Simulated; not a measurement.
# Zr2Au6B6, a composed functional: a self-consistent calculation at fixed positions

Program: an electronic-structure code (development build), plane waves with its own PAW datasets. The cell is a crystal's, with a point defect. It was generated, and needn't be a real material.

## Input

Lengths are in Å, energies in eV and positions fractional. Keys for the starting density, mixing and convergence are left out.

```yaml
crystal:
  lattice:
    - [3.640307, 0.003422, -0.001275]
    - [1.813175, -7.466638, 0.008216]
    - [0.002354, 0.008015, -6.741532]
  atoms:
    - { symbol: Zr, position: [0.015167, 0.977764, 0.741902] }
    - { symbol: Zr, position: [0.002324, 0.030269, 0.246486] }
    - { symbol: Au, position: [0.1664, 0.646805, 0.448273] }
    - { symbol: Au, position: [0.815843, 0.350626, 0.948315] }
    - { symbol: Au, position: [0.826727, 0.355589, 0.562516] }
    - { symbol: Au, position: [0.170994, 0.644825, 0.056213] }
    - { symbol: B, position: [0.655436, 0.688194, 0.745188] }
    - { symbol: Au, position: [0.344621, 0.316739, 0.253632] }
    - { symbol: B, position: [0.425721, 0.143385, 0.970502] }
    - { symbol: B, position: [0.558688, 0.854906, 0.470267] }
    - { symbol: B, position: [0.551017, 0.862596, 0.031655] }
    - { symbol: B, position: [0.406503, 0.14719, 0.538908] }
    - { symbol: B, position: [0.263169, 0.473231, 0.750931] }
    - { symbol: Au, position: [0.74242, 0.52222, 0.257007] }
kpoints:
  mp_grid: { grid: [5, 3, 3], shift: [0.5, 0.0, 0.0] }
magnetization:
  spin_polarized: false
scf:
  occupations: { method: gaussian, width: 0.1242 }
  lower_state_search: "off"
hamiltonian:
  pseudopotentials: { kind: paw }
  xc:
    exchange: { pbe: { weight: 1.0, kappa: 0.739, mu: 0.2418 } }
    correlation: lda
basis:
  ecutwfc: 420
```

## Result

- Free energy: -89075.2340 eV per cell, -6362.5167 eV per atom (its zero depends on the PAW datasets)
- Energy extrapolated to zero smearing: -89075.2218 eV per cell
- Valence electrons: 156
- k-points at the start of the run: 23
- Spin: not polarised

Electrons near each atom are the smooth valence density's integral over a sphere (radii in Å: Zr 1.40, Au 1.40, B 1.15). The spheres may overlap, only waves up to 11 Å⁻¹ are summed, and the values aren't ionic charges.

| Atom | Electrons |
|---|---|
| Zr 1 | 9.98 |
| Zr 2 | 10.06 |
| Au 3 | 18.40 |
| Au 4 | 18.28 |
| Au 5 | 18.32 |
| Au 6 | 18.32 |
| B 7 | 2.37 |
| Au 8 | 18.65 |
| B 9 | 2.66 |
| B 10 | 2.58 |
| B 11 | 2.56 |
| B 12 | 2.66 |
| B 13 | 2.58 |
| Au 14 | 19.18 |

Long-wave Fourier components of the smooth valence density, as its integral over the cell times exp(-iG·r), in electrons:

| h k l | d, Å | Re | Im |
|---|---|---|---|
| 0 1 0 | 7.468 | -42.8 | -12.2 |
| 0 0 1 | 6.742 | -1.22 | -28.4 |
| 0 1 -1 | 5.010 | -0.98 | -19.6 |
| 0 1 1 | 4.998 | 2.57 | 18.0 |
| 0 2 0 | 3.734 | 2.26 | 4.94 |
| 1 0 0 | 3.538 | 23.1 | 1.38 |
| 1 1 0 | 3.535 | 21.0 | -2.50 |
| 0 0 2 | 3.371 | 3.01 | -1.45 |
| 0 2 -1 | 3.270 | 12.3 | 3.34 |
| 0 2 1 | 3.263 | -13.8 | -3.46 |
| 1 0 1 | 3.135 | -12.4 | 6.46 |
| 1 0 -1 | 3.131 | 10.4 | -5.87 |
| 1 1 1 | 3.131 | 12.2 | 7.82 |
| 1 1 -1 | 3.131 | -9.54 | -6.77 |

This state isn't known to be the ground state.
